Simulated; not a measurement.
# Re2Ga2Si2, PBE: a self-consistent calculation at fixed positions

Program: an electronic-structure code (development build), plane waves with its own PAW datasets. The cell is disordered. It was generated, and needn't be a real material.

## Input

Lengths are in Å, energies in eV and positions fractional. Keys for the starting density, mixing and convergence are left out.

```yaml
crystal:
  lattice:
    - [4.367233, -1.029508, 0.071019]
    - [0.248645, 4.345997, 0.029213]
    - [0.428507, -0.40773, 4.513494]
  atoms:
    - { symbol: Re, position: [0.34371, 0.194224, 0.387258] }
    - { symbol: Re, position: [0.441192, 0.67364, 0.04202] }
    - { symbol: Ga, position: [0.967033, 0.635662, 0.802568] }
    - { symbol: Ga, position: [0.895356, 0.734492, 0.325204] }
    - { symbol: Si, position: [0.869143, 0.217505, 0.169338] }
    - { symbol: Si, position: [0.268646, 0.119731, 0.88119] }
kpoints:
  mp_grid: { grid: [4, 4, 4], shift: [0.0, 0.0, 0.5] }
magnetization:
  spin_polarized: false
scf:
  occupations: { method: fermi_dirac }
  lower_state_search: "off"
hamiltonian:
  pseudopotentials: { kind: paw }
  xc: pbe
basis:
  ecutwfc: 420
```

## Result

- Free energy: -30568.5827 eV per cell, -5094.7638 eV per atom (its zero depends on the PAW datasets)
- Energy extrapolated to zero smearing: -30568.5227 eV per cell
- Valence electrons: 64
- k-points at the start of the run: 32
- Spin: not polarised

Electrons near each atom are the smooth valence density's integral over a sphere (radii in Å: Re 1.40, Ga 1.40, Si 1.40). The spheres may overlap, only waves up to 11 Å⁻¹ are summed, and the values aren't ionic charges.

| Atom | Electrons |
|---|---|
| Re 1 | 14.07 |
| Re 2 | 14.04 |
| Ga 3 | 12.72 |
| Ga 4 | 12.84 |
| Si 5 | 4.17 |
| Si 6 | 4.54 |

Long-wave Fourier components of the smooth valence density, as its integral over the cell times exp(-iG·r), in electrons:

| h k l | d, Å | Re | Im |
|---|---|---|---|
| 0 0 1 | 4.508 | 3.73 | -10.1 |
| 1 0 0 | 4.389 | 3.61 | -5.18 |
| 0 1 0 | 4.280 | -7.24 | 14.4 |
| 1 -1 0 | 3.354 | 6.94 | -14.8 |
| 1 0 1 | 3.346 | -5.04 | 6.70 |
| 0 1 -1 | 3.195 | -4.80 | 16.1 |
| 0 1 1 | 3.020 | -8.73 | 4.65 |
| 1 0 -1 | 2.976 | -3.36 | -6.32 |
| 1 -1 1 | 2.881 | -6.28 | 2.42 |
| 1 1 0 | 2.839 | -14.7 | 7.25 |
| 1 -1 -1 | 2.534 | -4.97 | 21.2 |
| 1 1 1 | 2.444 | 10.1 | -5.59 |
| 1 1 -1 | 2.362 | 8.64 | -7.30 |
| 0 0 2 | 2.254 | -4.96 | 13.4 |

This state isn't known to be the ground state.
